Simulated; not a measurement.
# Mn2Au2Sb2, a composed functional: a self-consistent calculation at fixed positions

Program: an electronic-structure code (development build), plane waves with its own PAW datasets. The cell is strained, with displaced atoms. It was generated, and needn't be a real material.

## Input

Lengths are in Å, energies in eV and positions fractional. Keys for the starting density, mixing and convergence are left out.

```yaml
crystal:
  lattice:
    - [-3.269273, -0.052785, 3.279724]
    - [3.252954, -0.010665, 3.263405]
    - [0.042121, 6.487912, -0.06345]
  atoms:
    - { symbol: Mn, position: [0.993317, 0.968232, 0.530309], spin: 4.5 }
    - { symbol: Mn, position: [0.441769, 0.483278, 0.983796], spin: -4.5 }
    - { symbol: Au, position: [0.985332, 0.520171, 0.285275], spin: 0.0 }
    - { symbol: Au, position: [0.56958, 0.975799, 0.755015], spin: 0.0 }
    - { symbol: Sb, position: [0.973849, 0.967457, 0.98539], spin: 0.0 }
    - { symbol: Sb, position: [0.487605, 0.572724, 0.482242], spin: 0.0 }
kpoints:
  mp_grid: { grid: [4, 4, 3], shift: [0, 0, 0] }
magnetization:
  spin_polarized: true
scf:
  occupations: { method: fermi_dirac, width: 0.013 }
hamiltonian:
  pseudopotentials: { kind: paw }
  xc:
    exchange: pbe
    correlation: pbe
    exx: { coeff: 0.257, omega: 0.244 }
basis:
  ecutwfc: 420
```

## Result

- Free energy: -47078.3533 eV per cell, -7846.3922 eV per atom (its zero depends on the PAW datasets)
- Energy extrapolated to zero smearing: -47078.3531 eV per cell
- Valence electrons: 98
- k-points at the start of the run: 26
- Spin: collinear
- Total spin moment of the cell: about 0.0 μB

Electrons near each atom are the smooth valence density's integral over a sphere (radii in Å: Mn 1.40, Au 1.40, Sb 1.40). The spheres may overlap, only waves up to 11 Å⁻¹ are summed, and the values aren't ionic charges. The spin moments are the program's own, from other spheres that don't overlap.

| Atom | Electrons | Spin moment, μB |
|---|---|---|
| Mn 1 | 14.00 | 4.31 |
| Mn 2 | 13.72 | -4.56 |
| Au 3 | 18.01 | 0.03 |
| Au 4 | 18.23 | 0.03 |
| Sb 5 | 13.27 | 0.00 |
| Sb 6 | 13.25 | 0.02 |

Long-wave Fourier components of the smooth valence density, as its integral over the cell times exp(-iG·r), in electrons:

| h k l | d, Å | Re | Im |
|---|---|---|---|
| 0 0 1 | 6.487 | -3.02 | 4.09 |
| 1 0 0 | 4.630 | 2.12 | 4.98 |
| 0 1 0 | 4.608 | 0.75 | 12.9 |
| 1 0 -1 | 3.810 | -0.18 | 20.8 |
| 0 1 -1 | 3.765 | 0.85 | -36.2 |
| 0 1 1 | 3.748 | 0.10 | 23.7 |
| 1 0 1 | 3.728 | -9.36 | -24.9 |
| 1 1 0 | 3.271 | 13.1 | 11.4 |
| 1 -1 0 | 3.261 | 16.0 | 9.76 |
| 0 0 2 | 3.243 | 15.2 | 8.13 |
| 1 1 -1 | 2.944 | 5.97 | 5.60 |
| 1 -1 -1 | 2.929 | 11.5 | -4.10 |
| 1 -1 1 | 2.898 | -4.94 | 4.50 |
| 1 1 1 | 2.898 | -2.85 | 11.2 |

This state isn't known to be the ground state.
